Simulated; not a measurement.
# Pt2Ba2, PBE: a self-consistent calculation at fixed positions

Program: an electronic-structure code (development build), plane waves with its own PAW datasets. The cell matches entry 4113101 of the Crystallography Open Database, at 1.004 times its volume per atom.

## Input

Lengths are in Å, energies in eV and positions fractional. Keys for the starting density, mixing and convergence are left out.

```yaml
crystal:
  lattice:
    - [2.531647, 4.38494, 0.0]
    - [-2.531647, 4.38494, 0.0]
    - [0.0, 0.0, 5.426745]
  atoms:
    - { symbol: Pt, position: [0.0, 0.0, 0.0] }
    - { symbol: Pt, position: [0.0, 0.0, 0.5] }
    - { symbol: Ba, position: [0.3333, 0.3334, 0.25] }
    - { symbol: Ba, position: [0.6666, 0.6667, 0.75] }
kpoints:
  mp_grid: { grid: [4, 4, 4], shift: [0.0, 0.0, 0.0] }
magnetization:
  spin_polarized: false
scf:
  occupations: { method: fermi_dirac, width: 0.018 }
  lower_state_search: "off"
hamiltonian:
  pseudopotentials: { kind: paw }
  xc: pbe
basis:
  ecutwfc: 420
```

## Result

- Free energy: -36948.2369 eV per cell, -9237.0592 eV per atom (its zero depends on the PAW datasets)
- Energy extrapolated to zero smearing: -36948.2367 eV per cell
- Valence electrons: 56
- k-points at the start of the run: 21
- Spin: not polarised

Electrons near each atom are the smooth valence density's integral over a sphere (radii in Å: Pt 1.40, Ba 1.40). The spheres may overlap, only waves up to 11 Å⁻¹ are summed, and the values aren't ionic charges.

| Atom | Electrons |
|---|---|
| Pt 1 | 16.99 |
| Pt 2 | 16.99 |
| Ba 3 | 7.42 |
| Ba 4 | 7.42 |

Long-wave Fourier components of the smooth valence density, as its integral over the cell times exp(-iG·r), in electrons:

| h k l | d, Å | Re | Im |
|---|---|---|---|
| 0 1 0 | 4.385 | 22.7 | 0.00 |
| 1 0 0 | 4.385 | 22.7 | 0.00 |
| 1 1 0 | 4.385 | 22.7 | 0.00 |
| 0 1 1 | 3.411 | -7.37 | 0.00 |
| 0 1 -1 | 3.411 | 7.37 | 0.00 |
| 1 0 1 | 3.411 | -7.37 | 0.00 |
| 1 0 -1 | 3.411 | 7.37 | 0.00 |
| 1 1 1 | 3.411 | 7.38 | 0.00 |
| 1 1 -1 | 3.411 | -7.38 | 0.00 |
| 0 0 2 | 2.713 | 13.9 | 0.00 |
| 1 -1 0 | 2.532 | 22.6 | 0.00 |
| 1 2 0 | 2.532 | 22.6 | 0.00 |
| 2 1 0 | 2.532 | 22.6 | 0.00 |
| 0 1 2 | 2.307 | 17.8 | 0.00 |

This state isn't known to be the ground state.
